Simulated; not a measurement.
# Be4Cu4H, a composed functional: a self-consistent calculation at fixed positions

Program: an electronic-structure code (development build), plane waves with its own PAW datasets. The cell is a crystal's, with a point defect. It was generated, and needn't be a real material.

## Input

Lengths are in Å, energies in eV and positions fractional. Keys for the starting density, mixing and convergence are left out.

```yaml
crystal:
  lattice:
    - [5.44229, 2.708585, 0.012259]
    - [-0.006724, 5.430618, 0.006484]
    - [0.004508, 0.003242, 2.72266]
  atoms:
    - { symbol: Be, position: [0.019354, 0.988722, 0.016616] }
    - { symbol: Be, position: [0.006734, 0.512328, 0.047501] }
    - { symbol: Be, position: [0.539359, 0.212201, 0.025882] }
    - { symbol: Be, position: [0.494647, 0.755825, 0.985013] }
    - { symbol: Cu, position: [0.223792, 0.11722, 0.50481] }
    - { symbol: Cu, position: [0.243617, 0.634023, 0.530073] }
    - { symbol: Cu, position: [0.753492, 0.37244, 0.488028] }
    - { symbol: Cu, position: [0.744397, 0.884118, 0.501637] }
    - { symbol: H, position: [0.98598, 0.985189, 0.551643] }
kpoints:
  mp_grid: { grid: [4, 4, 7], shift: [0.5, 0.0, 0.5] }
magnetization:
  spin_polarized: false
scf:
  occupations: { method: fermi_dirac, width: 0.0855 }
  lower_state_search: "off"
hamiltonian:
  pseudopotentials: { kind: paw }
  xc: { exchange: { pbe: 0.49, rpbe: 0.51 }, correlation: vwn5 }
basis:
  ecutwfc: 420
```

## Result

- Free energy: -27039.3976 eV per cell, -3004.3775 eV per atom (its zero depends on the PAW datasets)
- Energy extrapolated to zero smearing: -27039.3720 eV per cell
- Valence electrons: 85
- k-points at the start of the run: 56
- Spin: not polarised

Electrons near each atom are the smooth valence density's integral over a sphere (radii in Å: Be 1.31, Cu 1.40, H 0.66). The spheres may overlap, only waves up to 11 Å⁻¹ are summed, and the values aren't ionic charges.

| Atom | Electrons |
|---|---|
| Be 1 | 2.96 |
| Be 2 | 2.13 |
| Be 3 | 2.16 |
| Be 4 | 2.10 |
| Cu 5 | 19.04 |
| Cu 6 | 19.01 |
| Cu 7 | 18.99 |
| Cu 8 | 19.12 |
| H 9 | 0.86 |

Long-wave Fourier components of the smooth valence density, as the integral over the cell of the density times exp(-iG·r), in electrons:

| h k l | d, Å | Re | Im |
|---|---|---|---|
| 1 0 0 | 5.446 | 4.19 | 0.37 |
| 0 1 0 | 4.865 | 3.31 | 0.67 |
| 1 1 0 | 4.855 | 4.04 | -2.06 |
| 1 -1 0 | 3.022 | -0.94 | 1.45 |
| 2 1 0 | 3.015 | -1.99 | -4.56 |
| 2 0 0 | 2.723 | -52.5 | -6.35 |
| 0 0 1 | 2.723 | -54.1 | 2.09 |
| 1 2 0 | 2.715 | -52.6 | -1.46 |
| 1 0 1 | 2.438 | 0.76 | -0.20 |
| 0 2 0 | 2.432 | 1.54 | 0.03 |
| 1 0 -1 | 2.432 | -6.63 | -0.63 |
| 2 2 0 | 2.428 | -5.16 | -1.08 |
| 1 1 1 | 2.378 | -4.79 | 2.78 |
| 0 1 1 | 2.377 | -4.58 | -0.41 |

This state isn't known to be the ground state.
